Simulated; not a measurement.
# CuP, PBE +U: a self-consistent calculation at fixed positions

Program: an electronic-structure code (development build), plane waves with its own PAW datasets. The cell is a known structure type with other elements put in, at an estimated volume. It was generated, and needn't be a real material.

## Input

Lengths are in Å, energies in eV and positions fractional. Keys for the starting density, mixing and convergence are left out.

```yaml
crystal:
  lattice:
    - [0.0, 2.45765701, 2.45765701]
    - [2.45765701, 0.0, 2.45765701]
    - [2.45765701, 2.45765701, 0.0]
  atoms:
    - { symbol: Cu, position: [0.0, 0.0, 0.0], spin: 2.0 }
    - { symbol: P, position: [0.5, 0.5, 0.5] }
kpoints:
  mp_grid: { grid: [6, 6, 6], shift: [0.0, 0.0, 0.0] }
magnetization:
  spin_polarized: true
scf:
  occupations: { method: fermi_dirac, width: 0.0246 }
hamiltonian:
  pseudopotentials: { kind: paw }
  xc: pbe
  hubbard:
    projectors: all-electron-ortho-atomic
    sites: [{ species: Cu, l: d, u_eff: 3.46 }]
basis:
  ecutwfc: 420
```

## Result

- Free energy: -7379.8513 eV per cell, -3689.9256 eV per atom (its zero depends on the PAW datasets)
- Energy extrapolated to zero smearing: -7379.8483 eV per cell
- Valence electrons: 24
- k-points at the start of the run: 16
- Spin: collinear
- Total spin moment of the cell: about 0.0 μB

Electrons near each atom are the smooth valence density's integral over a sphere (radii in Å: Cu 1.40, P 1.39). The spheres may overlap, only waves up to 11 Å⁻¹ are summed, and the values aren't ionic charges. The spin moments are the program's own, from other spheres that don't overlap.

| Atom | Electrons | Spin moment, μB |
|---|---|---|
| Cu 1 | 18.66 | -0.01 |
| P 2 | 4.52 | -0.01 |

Eigenvalues of the Hubbard occupation matrices (spin up; spin down):

- Cu 1 3d: 0.93 0.93 0.99 0.99 0.99; 0.93 0.93 0.99 0.99 0.99

Long-wave Fourier components of the smooth valence density, as its integral over the cell times exp(-iG·r), in electrons:

| h k l | d, Å | Re | Im |
|---|---|---|---|
| 0 0 1 | 2.838 | 12.7 | 0.00 |
| 0 1 0 | 2.838 | 12.7 | 0.00 |
| 1 0 0 | 2.838 | 12.7 | 0.00 |
| 1 1 1 | 2.838 | 12.7 | 0.00 |
| 0 1 1 | 2.458 | 14.0 | 0.00 |
| 1 0 1 | 2.458 | 14.0 | 0.00 |
| 1 1 0 | 2.458 | 14.0 | 0.00 |
| 0 1 -1 | 1.738 | 10.1 | 0.00 |
| 1 0 -1 | 1.738 | 10.1 | 0.00 |
| 1 1 2 | 1.738 | 10.1 | 0.00 |
| 1 -1 0 | 1.738 | 10.1 | 0.00 |
| 1 2 1 | 1.738 | 10.1 | 0.00 |
| 2 1 1 | 1.738 | 10.1 | 0.00 |
| 0 1 2 | 1.482 | 8.65 | 0.00 |

This state isn't known to be the ground state.
